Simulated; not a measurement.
# Ta2Au2Na2, HSE06: a self-consistent calculation at fixed positions

Program: an electronic-structure code (development build), plane waves with its own PAW datasets. The cell is a known structure type with other elements put in, at an estimated volume. It was generated, and needn't be a real material.

## Input

Lengths are in Å, energies in eV and positions fractional. Keys for the starting density, mixing and convergence are left out.

```yaml
crystal:
  lattice:
    - [4.213408, 0.0, 0.0]
    - [-2.106704, 3.64892, 0.0]
    - [0.0, 0.0, 7.826218]
  atoms:
    - { symbol: Ta, position: [0.3333, 0.6667, 0.75] }
    - { symbol: Ta, position: [0.6666, 0.3333, 0.25] }
    - { symbol: Au, position: [0.3333, 0.6667, 0.25] }
    - { symbol: Au, position: [0.6666, 0.3333, 0.75] }
    - { symbol: Na, position: [0.0, 0.0, 0.0] }
    - { symbol: Na, position: [0.0, 0.0, 0.5] }
kpoints:
  mp_grid: { grid: [3, 3, 1], shift: [0, 0, 0] }
magnetization:
  spin_polarized: false
scf:
  occupations: { method: fermi_dirac }
hamiltonian:
  pseudopotentials: { kind: paw }
  xc: hse06
basis:
  ecutwfc: 420
```

## Result

The hybrid ran on the mesh above. Its free energy and density were then corrected to a 5×5×3 mesh, by adding the change that a PBE run showed between the two meshes.

- Free energy: -49136.0392 eV per cell, -8189.3399 eV per atom (its zero depends on the PAW datasets)
- Valence electrons: 82
- k-points at the start of the run: 4
- Spin: not polarised

Electrons near each atom are the smooth valence density's integral over a sphere (radii in Å: Ta 1.40, Au 1.40, Na 1.40). The spheres may overlap, only waves up to 11 Å⁻¹ are summed, and the values aren't ionic charges.

| Atom | Electrons |
|---|---|
| Ta 1 | 11.29 |
| Ta 2 | 11.29 |
| Au 3 | 18.37 |
| Au 4 | 18.37 |
| Na 5 | 8.51 |
| Na 6 | 8.51 |

Long-wave Fourier components of the smooth valence density, as its integral over the cell times exp(-iG·r), in electrons:

| h k l | d, Å | Re | Im |
|---|---|---|---|
| 0 0 2 | 3.913 | -30.5 | 0.00 |
| 0 1 0 | 3.649 | -6.90 | 0.00 |
| 1 0 0 | 3.649 | -6.91 | -0.01 |
| 1 -1 0 | 3.649 | -6.91 | -0.01 |
| 0 1 1 | 3.307 | 9.61 | 0.00 |
| 0 1 -1 | 3.307 | -9.61 | 0.00 |
| 1 0 1 | 3.307 | -9.60 | 0.00 |
| 1 0 -1 | 3.307 | 9.60 | 0.00 |
| 1 -1 1 | 3.307 | 9.60 | 0.00 |
| 1 -1 -1 | 3.307 | -9.60 | 0.00 |
| 0 1 2 | 2.669 | 28.6 | 0.00 |
| 0 1 -2 | 2.669 | 28.6 | 0.00 |
| 1 0 2 | 2.669 | 28.6 | 0.01 |
| 1 0 -2 | 2.669 | 28.6 | 0.01 |

This state isn't known to be the ground state.
